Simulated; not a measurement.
# YAu, PBE: a self-consistent calculation at fixed positions

Program: an electronic-structure code (development build), plane waves with its own PAW datasets. The cell is a known structure type with other elements put in, then strained and with its atoms displaced. It was generated, and needn't be a real material.

## Input

Lengths are in Å, energies in eV and positions fractional. Keys for the starting density, mixing and convergence are left out.

```yaml
crystal:
  lattice:
    - [-0.103433, 2.876657, 2.713625]
    - [2.779762, -0.158725, 2.768916]
    - [2.655316, 2.807503, -0.034279]
  atoms:
    - { symbol: "Y", position: [0.023691, 0.023481, 0.968948] }
    - { symbol: Au, position: [0.479352, 0.528772, 0.488471] }
kpoints:
  mp_grid: { grid: [6, 5, 6], shift: [0.0, 0.5, 0.5] }
magnetization:
  spin_polarized: false
scf:
  occupations: { method: methfessel_paxton, width: 0.0939 }
  lower_state_search: "off"
hamiltonian:
  pseudopotentials: { kind: paw }
  xc: pbe
basis:
  ecutwfc: 420
```

## Result

- Free energy: -16999.0082 eV per cell, -8499.5041 eV per atom (its zero depends on the PAW datasets)
- Energy extrapolated to zero smearing: -16999.0081 eV per cell
- Valence electrons: 30
- k-points at the start of the run: 90
- Spin: not polarised

Electrons near each atom are the smooth valence density's integral over a sphere (radii in Å: Y 1.40, Au 1.40). The spheres may overlap, only waves up to 11 Å⁻¹ are summed, and the values aren't ionic charges.

| Atom | Electrons |
|---|---|
| Y 1 | 9.04 |
| Au 2 | 18.09 |

Long-wave Fourier components of the smooth valence density, as its integral over the cell times exp(-iG·r), in electrons:

| h k l | d, Å | Re | Im |
|---|---|---|---|
| 0 1 0 | 3.374 | -6.78 | 1.44 |
| 1 0 0 | 3.289 | -6.80 | -2.52 |
| 0 0 1 | 3.186 | -6.79 | 0.21 |
| 1 1 1 | 3.137 | -6.67 | -0.83 |
| 1 0 1 | 2.913 | 16.1 | 2.52 |
| 0 1 1 | 2.763 | 15.4 | -0.95 |
| 1 1 0 | 2.757 | 15.2 | -1.91 |
| 1 -1 0 | 2.090 | 10.3 | 2.31 |
| 0 1 -1 | 2.034 | 9.77 | -2.80 |
| 2 1 1 | 1.972 | 9.47 | 0.35 |
| 1 2 1 | 1.957 | 9.31 | -1.74 |
| 1 0 -1 | 1.946 | 9.21 | -0.51 |
| 1 1 2 | 1.929 | 9.20 | 0.86 |
| 1 -1 1 | 1.797 | -3.09 | -1.69 |

This state isn't known to be the ground state.
